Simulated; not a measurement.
# LiAg2Sn, a composed functional: a self-consistent calculation at fixed positions

Program: an electronic-structure code (development build), plane waves with its own PAW datasets. The cell is a crystal's, with a point defect. It was generated, and needn't be a real material.

## Input

Lengths are in Å, energies in eV and positions fractional. Keys for the starting density, mixing and convergence are left out.

```yaml
crystal:
  lattice:
    - [0.026126, 3.439519, 3.398143]
    - [3.397737, 0.061013, 3.363255]
    - [3.415366, 3.422261, 0.043384]
  atoms:
    - { symbol: Li, position: [0.229772, 0.256447, 0.249977] }
    - { symbol: Ag, position: [0.774141, 0.761447, 0.693576] }
    - { symbol: Sn, position: [0.406472, 0.513161, 0.479568] }
    - { symbol: Ag, position: [0.048988, 0.040314, 0.929803] }
kpoints:
  mp_grid: { grid: [5, 5, 5], shift: [0.0, 0.0, 0.0] }
magnetization:
  spin_polarized: false
scf:
  occupations: { method: methfessel_paxton, width: 0.0114 }
  lower_state_search: "off"
hamiltonian:
  pseudopotentials: { kind: paw }
  xc: { exchange: { pbe: 0.15, rpbe: 0.85 }, correlation: pbe }
basis:
  ecutwfc: 420
```

## Result

- Free energy: -21431.5422 eV per cell, -5357.8855 eV per atom (its zero depends on the PAW datasets)
- Energy extrapolated to zero smearing: -21431.5422 eV per cell
- Valence electrons: 55
- k-points at the start of the run: 63
- Spin: not polarised

Electrons near each atom are the smooth valence density's integral over a sphere (radii in Å: Li 1.40, Ag 1.40, Sn 1.40). The spheres may overlap, only waves up to 11 Å⁻¹ are summed, and the values aren't ionic charges.

| Atom | Electrons |
|---|---|
| Li 1 | 2.72 |
| Ag 2 | 18.14 |
| Sn 3 | 12.31 |
| Ag 4 | 18.04 |

Long-wave Fourier components of the smooth valence density, as the integral over the cell of the density times exp(-iG·r), in electrons:

| h k l | d, Å | Re | Im |
|---|---|---|---|
| 1 1 1 | 3.958 | 8.47 | -20.3 |
| 1 0 0 | 3.918 | 8.35 | 2.53 |
| 0 0 1 | 3.890 | -1.59 | 16.7 |
| 0 1 0 | 3.864 | 5.39 | 9.66 |
| 1 0 1 | 3.400 | 5.00 | 4.74 |
| 0 1 1 | 3.393 | 7.32 | -0.77 |
| 1 1 0 | 3.358 | 4.10 | -0.12 |
| 2 1 1 | 2.417 | 23.8 | 1.86 |
| 1 1 2 | 2.417 | 25.5 | 12.8 |
| 1 2 1 | 2.390 | 27.0 | 0.26 |
| 1 -1 0 | 2.386 | 27.2 | 2.86 |
| 1 0 -1 | 2.384 | 23.9 | -8.99 |
| 0 1 -1 | 2.362 | 24.9 | -12.2 |
| 2 1 2 | 2.068 | 5.05 | 1.56 |

This state isn't known to be the ground state.
